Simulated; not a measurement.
# Ba2CuTaO6, HSE06: a self-consistent calculation at fixed positions

Program: an electronic-structure code (development build), plane waves with its own PAW datasets. The cell is a known structure type with other elements put in, then strained and with its atoms displaced. It was generated, and needn't be a real material.

## Input

Lengths are in Å, energies in eV and positions fractional. Keys for the starting density, mixing and convergence are left out.

```yaml
crystal:
  lattice:
    - [0.034358, 5.417484, -0.024813]
    - [5.479719, 0.034358, -0.111125]
    - [2.843278, 2.745177, -4.352454]
  atoms:
    - { symbol: Ba, position: [0.769259, 0.245018, 0.508721] }
    - { symbol: Ba, position: [0.247082, 0.767924, 0.472617] }
    - { symbol: Cu, position: [0.001851, 0.012197, 0.98602] }
    - { symbol: Ta, position: [0.529501, 0.524336, 0.960422] }
    - { symbol: O, position: [0.245698, 0.28173, 0.022438] }
    - { symbol: O, position: [0.249051, 0.782333, 0.008327] }
    - { symbol: O, position: [0.737338, 0.73276, 0.01313] }
    - { symbol: O, position: [0.715531, 0.230103, 0.036504] }
    - { symbol: O, position: [0.297714, 0.284839, 0.444842] }
    - { symbol: O, position: [0.733721, 0.720432, 0.534844] }
kpoints:
  mp_grid: { grid: [2, 2, 3], shift: [0, 0, 0] }
magnetization:
  spin_polarized: false
scf:
  occupations: { method: fermi_dirac }
hamiltonian:
  pseudopotentials: { kind: paw }
  xc: hse06
total_charge: -1
basis:
  ecutwfc: 420
```

## Result

The hybrid ran on the mesh above. Its free energy and density were then corrected to a 4×4×4 mesh, by adding the change that a PBE run showed between the two meshes.

- Free energy: -31863.4813 eV per cell, -3186.3481 eV per atom (its zero depends on the PAW datasets)
- Valence electrons: 89
- k-points at the start of the run: 8
- Spin: not polarised

Electrons near each atom are the smooth valence density's integral over a sphere (radii in Å: Ba 1.40, Cu 1.40, Ta 1.40, O 0.95). The spheres may overlap, only waves up to 11 Å⁻¹ are summed, and the values aren't ionic charges.

| Atom | Electrons |
|---|---|
| Ba 1 | 7.48 |
| Ba 2 | 7.48 |
| Cu 3 | 19.16 |
| Ta 4 | 12.95 |
| O 5 | 5.88 |
| O 6 | 5.80 |
| O 7 | 5.87 |
| O 8 | 5.87 |
| O 9 | 5.77 |
| O 10 | 5.89 |

Long-wave Fourier components of the smooth valence density, as its integral over the cell times exp(-iG·r), in electrons:

| h k l | d, Å | Re | Im |
|---|---|---|---|
| 0 1 1 | 4.700 | 5.93 | -0.45 |
| 1 0 1 | 4.596 | 3.54 | 0.81 |
| 1 0 0 | 4.560 | 4.86 | 1.38 |
| 0 1 0 | 4.531 | 6.32 | 0.05 |
| 0 0 1 | 4.282 | 24.5 | -0.42 |
| 1 1 1 | 3.875 | 24.4 | -0.59 |
| 1 -1 0 | 3.828 | 24.4 | -0.53 |
| 1 1 2 | 2.924 | 18.1 | 2.31 |
| 1 -1 -1 | 2.885 | 18.1 | -1.97 |
| 1 1 0 | 2.825 | 17.5 | -2.31 |
| 1 -1 1 | 2.823 | 17.3 | 3.69 |
| 0 2 1 | 2.738 | 17.9 | 2.36 |
| 2 0 1 | 2.708 | 16.4 | -1.82 |
| 0 1 2 | 2.574 | 8.74 | 0.23 |

This state isn't known to be the ground state.
